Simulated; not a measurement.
# InMnPd2, a composed functional: a self-consistent calculation at fixed positions

Program: an electronic-structure code (development build), plane waves with its own PAW datasets. The cell is a known structure type with other elements put in, at an estimated volume. It was generated, and needn't be a real material.

## Input

Lengths are in Å, energies in eV and positions fractional. Keys for the starting density, mixing and convergence are left out.

```yaml
crystal:
  lattice:
    - [0.0, 3.197798, 3.197798]
    - [3.197798, 0.0, 3.197798]
    - [3.197798, 3.197798, 0.0]
  atoms:
    - { symbol: In, position: [0.5, 0.5, 0.5] }
    - { symbol: Mn, position: [0.0, 0.0, 0.0], spin: 4.5 }
    - { symbol: Pd, position: [0.25, 0.25, 0.25], spin: 1.0 }
    - { symbol: Pd, position: [0.75, 0.75, 0.75], spin: 1.0 }
kpoints:
  mp_grid: { grid: [3, 3, 3], shift: [0, 0, 0] }
magnetization:
  spin_polarized: true
scf:
  occupations: { method: fermi_dirac }
hamiltonian:
  pseudopotentials: { kind: paw }
  xc:
    exchange: pbe
    correlation: pbe
    exx: { coeff: 0.175, omega: 0.179 }
basis:
  ecutwfc: 420
```

## Result

The hybrid ran on the mesh above. Its free energy and density were then corrected to a 5×5×5 mesh, by adding the change that a PBE run showed between the two meshes.

- Free energy: -23450.3820 eV per cell, -5862.5955 eV per atom (its zero depends on the PAW datasets)
- Valence electrons: 64
- k-points at the start of the run: 4
- Spin: collinear
- Total spin moment of the cell: about 4.6 μB

Electrons near each atom are the smooth valence density's integral over a sphere (radii in Å: In 1.40, Mn 1.40, Pd 1.40). The spheres may overlap, only waves up to 11 Å⁻¹ are summed, and the values aren't ionic charges. The spin moments are the program's own, from other spheres that don't overlap.

| Atom | Electrons | Spin moment, μB |
|---|---|---|
| In 1 | 11.61 | -0.04 |
| Mn 2 | 14.04 | 4.34 |
| Pd 3 | 17.39 | 0.14 |
| Pd 4 | 17.39 | 0.14 |

Long-wave Fourier components of the smooth valence density, as its integral over the cell times exp(-iG·r), in electrons:

| h k l | d, Å | Re | Im |
|---|---|---|---|
| 0 0 1 | 3.692 | 2.64 | 0.00 |
| 0 1 0 | 3.692 | 2.64 | 0.00 |
| 1 0 0 | 3.692 | 2.64 | 0.00 |
| 1 1 1 | 3.692 | 2.64 | 0.00 |
| 0 1 1 | 3.198 | -5.87 | 0.00 |
| 1 0 1 | 3.198 | -5.87 | 0.00 |
| 1 1 0 | 3.198 | -5.87 | 0.00 |
| 0 1 -1 | 2.261 | 31.5 | 0.00 |
| 1 0 -1 | 2.261 | 31.5 | 0.00 |
| 1 1 2 | 2.261 | 31.5 | 0.00 |
| 1 -1 0 | 2.261 | 31.5 | 0.00 |
| 1 2 1 | 2.261 | 31.5 | 0.00 |
| 2 1 1 | 2.261 | 31.5 | 0.00 |
| 0 1 2 | 1.928 | 2.76 | 0.00 |

This state isn't known to be the ground state.
